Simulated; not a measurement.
# WMo, r2SCAN: a self-consistent calculation at fixed positions

Program: an electronic-structure code (development build), plane waves with its own PAW datasets. The system is an isolated atom, molecule or cluster in a periodic box.

## Input

Lengths are in Å, energies in eV and positions fractional. Keys for the starting density, mixing and convergence are left out.

```yaml
crystal:
  lattice:
    - [8.287122, 0.0, 0.0]
    - [0.0, 7.985986, 0.0]
    - [0.0, 0.0, 12.123989]
  atoms:
    - { symbol: W, position: [0.429877402, 0.539613151, 0.699221765], spin: 4.0 }
    - { symbol: Mo, position: [0.570122598, 0.460386849, 0.300778235], spin: 6.0 }
kpoints:
  mp_grid: { grid: [1, 1, 1], shift: [0.0, 0.0, 0.0] }
magnetization:
  spin_polarized: true
scf:
  occupations: { method: fermi_dirac }
hamiltonian:
  pseudopotentials: { kind: paw }
  xc: r2scan
basis:
  ecutwfc: 500
```

## Result

- Free energy: -15351.4052 eV per cell, -7675.7026 eV per atom (its zero depends on the PAW datasets)
- Energy extrapolated to zero smearing: -15351.4051 eV per cell
- Valence electrons: 28
- k-points at the start of the run: 1
- Spin: collinear
- Total spin moment of the cell: about 0.0 μB

Electrons near each atom are the smooth valence density's integral over a sphere (radii in Å: W 1.40, Mo 1.40). The spheres may overlap, only waves up to 11 Å⁻¹ are summed, and the values aren't ionic charges. The spin moments are the program's own, from other spheres that don't overlap.

| Atom | Electrons | Spin moment, μB |
|---|---|---|
| W 1 | 12.08 | -5.63 |
| Mo 2 | 12.24 | 5.60 |

Long-wave Fourier components of the smooth valence density, as its integral over the cell times exp(-iG·r), in electrons:

| h k l | d, Å | Re | Im |
|---|---|---|---|
| 0 0 1 | 12.124 | -8.42 | -0.02 |
| 1 0 0 | 8.287 | -23.0 | 0.02 |
| 0 1 0 | 7.986 | -24.5 | -0.01 |
| 1 0 1 | 6.842 | 16.8 | 0.06 |
| 1 0 -1 | 6.842 | -2.93 | -0.08 |
| 0 1 1 | 6.669 | 1.72 | 0.08 |
| 0 1 -1 | 6.669 | 13.1 | -0.07 |
| 0 0 2 | 6.062 | -18.9 | 0.07 |
| 1 1 0 | 5.750 | 22.7 | -0.02 |
| 1 -1 0 | 5.750 | 17.9 | -0.07 |
| 1 1 1 | 5.196 | -10.9 | -0.13 |
| 1 1 -1 | 5.196 | -2.85 | 0.14 |
| 1 -1 1 | 5.196 | -18.8 | -0.08 |
| 1 -1 -1 | 5.196 | 8.04 | 0.14 |

This state isn't known to be the ground state.
